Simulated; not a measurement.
# Sr2C2O6, r2SCAN: a self-consistent calculation at fixed positions

Program: an electronic-structure code (development build), plane waves with its own PAW datasets. The cell is a known structure type with other elements put in, at an estimated volume, with no exact symmetry. It was generated, and needn't be a real material.

## Input

Lengths are in Å, energies in eV and positions fractional. Keys for the starting density, mixing and convergence are left out.

```yaml
crystal:
  lattice:
    - [5.86369925, 0.00296104, 0.00725325]
    - [0.0024672, 4.7662478, 0.04979102]
    - [-1.18553981, 0.03805639, 3.81694476]
  atoms:
    - { symbol: Sr, position: [0.708902, 0.228511, 0.376909] }
    - { symbol: Sr, position: [0.339657, 0.74819, 0.710117] }
    - { symbol: C, position: [0.171369, 0.240073, 0.064249] }
    - { symbol: C, position: [0.8241, 0.738451, 0.922825] }
    - { symbol: O, position: [0.107688, 0.271136, 0.670481] }
    - { symbol: O, position: [0.901992, 0.72904, 0.312074] }
    - { symbol: O, position: [0.340255, 0.476144, 0.16583] }
    - { symbol: O, position: [0.689316, 0.988125, 0.830012] }
    - { symbol: O, position: [0.683008, 0.504914, 0.801994] }
    - { symbol: O, position: [0.295937, 0.032203, 0.155569] }
kpoints:
  mp_grid: { grid: [3, 4, 5], shift: [0.0, 0.0, 0.0] }
magnetization:
  spin_polarized: false
scf:
  occupations: { method: fermi_dirac, width: 0.1301 }
  lower_state_search: "off"
hamiltonian:
  pseudopotentials: { kind: paw }
  xc: r2scan
basis:
  ecutwfc: 500
```

## Result

- Free energy: -11023.3381 eV per cell, -1102.3338 eV per atom (its zero depends on the PAW datasets)
- Energy extrapolated to zero smearing: -11023.3244 eV per cell
- Valence electrons: 64
- k-points at the start of the run: 31
- Spin: not polarised

Electrons near each atom are the smooth valence density's integral over a sphere (radii in Å: Sr 1.40, C 1.06, O 0.95). The spheres may overlap, only waves up to 11 Å⁻¹ are summed, and the values aren't ionic charges.

| Atom | Electrons |
|---|---|
| Sr 1 | 8.43 |
| Sr 2 | 8.38 |
| C 3 | 5.06 |
| C 4 | 4.61 |
| O 5 | 5.73 |
| O 6 | 5.71 |
| O 7 | 5.84 |
| O 8 | 5.93 |
| O 9 | 5.91 |
| O 10 | 6.12 |

Long-wave Fourier components of the smooth valence density, as the integral over the cell of the density times exp(-iG·r), in electrons:

| h k l | d, Å | Re | Im |
|---|---|---|---|
| 1 0 0 | 5.602 | -3.11 | 0.89 |
| 0 1 0 | 4.766 | -0.75 | -1.29 |
| 0 0 1 | 3.818 | 3.68 | 2.19 |
| 1 0 -1 | 3.705 | 0.41 | -1.24 |
| 1 1 0 | 3.643 | -1.47 | -0.87 |
| 1 -1 0 | 3.617 | 2.00 | 1.19 |
| 0 1 1 | 3.010 | -2.27 | 1.24 |
| 0 1 -1 | 2.950 | 4.06 | 2.54 |
| 1 -1 -1 | 2.947 | 16.5 | 1.20 |
| 1 1 -1 | 2.904 | -14.2 | -0.81 |
| 2 0 0 | 2.801 | -16.9 | 1.62 |
| 1 0 1 | 2.794 | -7.25 | -4.47 |
| 2 0 -1 | 2.665 | -16.7 | 2.30 |
| 1 1 1 | 2.430 | 4.14 | 0.35 |

This state isn't known to be the ground state.
